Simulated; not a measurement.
# BaEr2Ni5O5As4Se4, a composed functional: a self-consistent calculation at fixed positions

Program: an electronic-structure code (development build), plane waves with its own PAW datasets. The cell is a stack of two films. It was generated, and needn't be a real material.

## Input

Lengths are in Å, energies in eV and positions fractional. Keys for the starting density, mixing and convergence are left out.

```yaml
crystal:
  lattice:
    - [6.384807, -0.032352, 0.030439]
    - [-0.723279, 6.041091, -0.012287]
    - [0.043363, -0.013217, 9.03965]
  atoms:
    - { symbol: Ba, position: [0.161312, 0.56553, 0.249917] }
    - { symbol: Er, position: [0.433988, 0.146774, 0.22176] }
    - { symbol: Er, position: [0.902619, 0.007412, 0.276609] }
    - { symbol: Ni, position: [0.672159, 0.575037, 0.244603] }
    - { symbol: O, position: [0.120811, 0.164021, 0.088765] }
    - { symbol: O, position: [0.770065, 0.2809, 0.270754] }
    - { symbol: O, position: [0.885097, 0.735997, 0.062866] }
    - { symbol: O, position: [0.550617, 0.852959, 0.228686] }
    - { symbol: O, position: [0.49032, 0.444684, 0.069926] }
    - { symbol: Ni, position: [0.524817, 0.261173, 0.526989] }
    - { symbol: Ni, position: [0.535571, 0.764502, 0.82577] }
    - { symbol: Ni, position: [0.03443, 0.2769, 0.819971] }
    - { symbol: Ni, position: [0.031281, 0.758909, 0.531963] }
    - { symbol: As, position: [0.141776, 0.888449, 0.877199] }
    - { symbol: As, position: [0.898384, 0.385383, 0.463317] }
    - { symbol: As, position: [0.389085, 0.643088, 0.607596] }
    - { symbol: As, position: [0.626069, 0.142649, 0.747047] }
    - { symbol: Se, position: [0.918483, 0.641858, 0.753067] }
    - { symbol: Se, position: [0.139831, 0.13274, 0.607367] }
    - { symbol: Se, position: [0.64233, 0.884797, 0.469377] }
    - { symbol: Se, position: [0.403266, 0.390754, 0.887068] }
kpoints:
  mp_grid: { grid: [3, 3, 2], shift: [0.5, 0.5, 0.5] }
magnetization:
  spin_polarized: false
scf:
  occupations: { method: cold, width: 0.0561 }
  lower_state_search: "off"
hamiltonian:
  pseudopotentials: { kind: paw }
  xc: { exchange: { pbe: 0.38, rpbe: 0.62 }, correlation: pbesol }
basis:
  ecutwfc: 420
```

## Result

- Free energy: -103645.0064 eV per cell, -4935.4765 eV per atom (its zero depends on the PAW datasets)
- Energy extrapolated to zero smearing: -103645.0171 eV per cell
- Valence electrons: 298
- k-points at the start of the run: 9
- Spin: not polarised

Electrons near each atom are the smooth valence density's integral over a sphere (radii in Å: Ba 1.40, Er 1.40, Ni 1.38, O 0.95, As 1.40, Se 1.40). The spheres may overlap, only waves up to 11 Å⁻¹ are summed, and the values aren't ionic charges.

| Atom | Electrons |
|---|---|
| Ba 1 | 7.55 |
| Er 2 | 20.35 |
| Er 3 | 20.54 |
| Ni 4 | 17.80 |
| O 5 | 5.55 |
| O 6 | 5.80 |
| O 7 | 5.45 |
| O 8 | 5.70 |
| O 9 | 5.74 |
| Ni 10 | 17.72 |
| Ni 11 | 17.61 |
| Ni 12 | 17.61 |
| Ni 13 | 17.93 |
| As 14 | 13.94 |
| As 15 | 14.33 |
| As 16 | 14.09 |
| As 17 | 14.07 |
| Se 18 | 15.31 |
| Se 19 | 15.15 |
| Se 20 | 15.24 |
| Se 21 | 15.50 |

Long-wave Fourier components of the smooth valence density, as its integral over the cell times exp(-iG·r), in electrons:

| h k l | d, Å | Re | Im |
|---|---|---|---|
| 0 0 1 | 9.039 | -32.3 | 12.7 |
| 1 0 0 | 6.335 | -7.18 | 15.7 |
| 0 1 0 | 6.037 | 7.91 | -6.97 |
| 1 0 1 | 5.210 | 22.4 | -9.39 |
| 1 0 -1 | 5.166 | -37.6 | -28.3 |
| 0 1 -1 | 5.027 | 1.78 | 9.36 |
| 0 1 1 | 5.014 | -15.8 | -12.9 |
| 1 -1 0 | 4.669 | 23.5 | -13.4 |
| 0 0 2 | 4.520 | -40.0 | 10.1 |
| 1 -1 1 | 4.164 | 12.9 | -7.01 |
| 1 -1 -1 | 4.133 | 37.1 | 14.0 |
| 1 1 0 | 4.123 | -4.57 | 6.76 |
| 1 1 1 | 3.757 | 5.99 | -12.5 |
| 1 1 -1 | 3.746 | -7.09 | -14.8 |

This state isn't known to be the ground state.
